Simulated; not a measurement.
# Se4Cl4Sn4, r2SCAN: a self-consistent calculation at fixed positions

Program: an electronic-structure code (development build), plane waves with its own PAW datasets. The cell is a known structure type with other elements put in, then strained and with its atoms displaced. It was generated, and needn't be a real material.

## Input

Lengths are in Å, energies in eV and positions fractional. Keys for the starting density, mixing and convergence are left out.

```yaml
crystal:
  lattice:
    - [6.578042, -0.007631, 0.031451]
    - [-0.005438, 4.698545, 0.048359]
    - [0.052038, 0.112295, 10.833411]
  atoms:
    - { symbol: Se, position: [0.400603, 0.261606, 0.514937] }
    - { symbol: Se, position: [0.089527, 0.738003, 0.009709] }
    - { symbol: Se, position: [0.903327, 0.24229, 0.974871] }
    - { symbol: Se, position: [0.598778, 0.743498, 0.483757] }
    - { symbol: Cl, position: [0.395465, 0.260636, 0.860802] }
    - { symbol: Cl, position: [0.118753, 0.765304, 0.365056] }
    - { symbol: Cl, position: [0.891676, 0.230518, 0.630774] }
    - { symbol: Cl, position: [0.603455, 0.74919, 0.139109] }
    - { symbol: Sn, position: [0.214305, 0.262197, 0.077761] }
    - { symbol: Sn, position: [0.293022, 0.765608, 0.580771] }
    - { symbol: Sn, position: [0.719698, 0.246539, 0.417838] }
    - { symbol: Sn, position: [0.793644, 0.746211, 0.913439] }
kpoints:
  mp_grid: { grid: [3, 4, 2], shift: [0.0, 0.5, 0.5] }
magnetization:
  spin_polarized: false
scf:
  occupations: { method: fermi_dirac }
  lower_state_search: "off"
hamiltonian:
  pseudopotentials: { kind: paw }
  xc: r2scan
basis:
  ecutwfc: 500
```

## Result

- Free energy: -50400.1936 eV per cell, -4200.0161 eV per atom (its zero depends on the PAW datasets)
- Energy extrapolated to zero smearing: -50400.1111 eV per cell
- Valence electrons: 148
- k-points at the start of the run: 12
- Spin: not polarised

Electrons near each atom are the smooth valence density's integral over a sphere (radii in Å: Se 1.40, Cl 1.28, Sn 1.40). The spheres may overlap, only waves up to 11 Å⁻¹ are summed, and the values aren't ionic charges.

| Atom | Electrons |
|---|---|
| Se 1 | 15.38 |
| Se 2 | 15.50 |
| Se 3 | 15.39 |
| Se 4 | 15.43 |
| Cl 5 | 6.18 |
| Cl 6 | 6.18 |
| Cl 7 | 6.19 |
| Cl 8 | 6.16 |
| Sn 9 | 12.31 |
| Sn 10 | 12.41 |
| Sn 11 | 12.33 |
| Sn 12 | 12.43 |

Long-wave Fourier components of the smooth valence density, as its integral over the cell times exp(-iG·r), in electrons:

| h k l | d, Å | Re | Im |
|---|---|---|---|
| 0 0 1 | 10.831 | -0.53 | 1.76 |
| 1 0 0 | 6.578 | 0.56 | 0.23 |
| 1 0 1 | 5.646 | 43.5 | 1.36 |
| 1 0 -1 | 5.598 | 44.1 | -1.27 |
| 0 0 2 | 5.416 | 74.8 | 3.57 |
| 0 1 0 | 4.698 | -0.88 | 0.03 |
| 0 1 1 | 4.343 | -1.28 | 0.53 |
| 0 1 -1 | 4.278 | -2.37 | -0.63 |
| 1 0 2 | 4.201 | -26.0 | 2.09 |
| 1 0 -2 | 4.161 | 28.1 | -3.52 |
| 1 -1 0 | 3.827 | 1.66 | 1.33 |
| 1 1 0 | 3.818 | 1.01 | 0.85 |
| 1 1 1 | 3.627 | -13.1 | 3.53 |
| 1 -1 -1 | 3.622 | 8.96 | -0.26 |

This state isn't known to be the ground state.
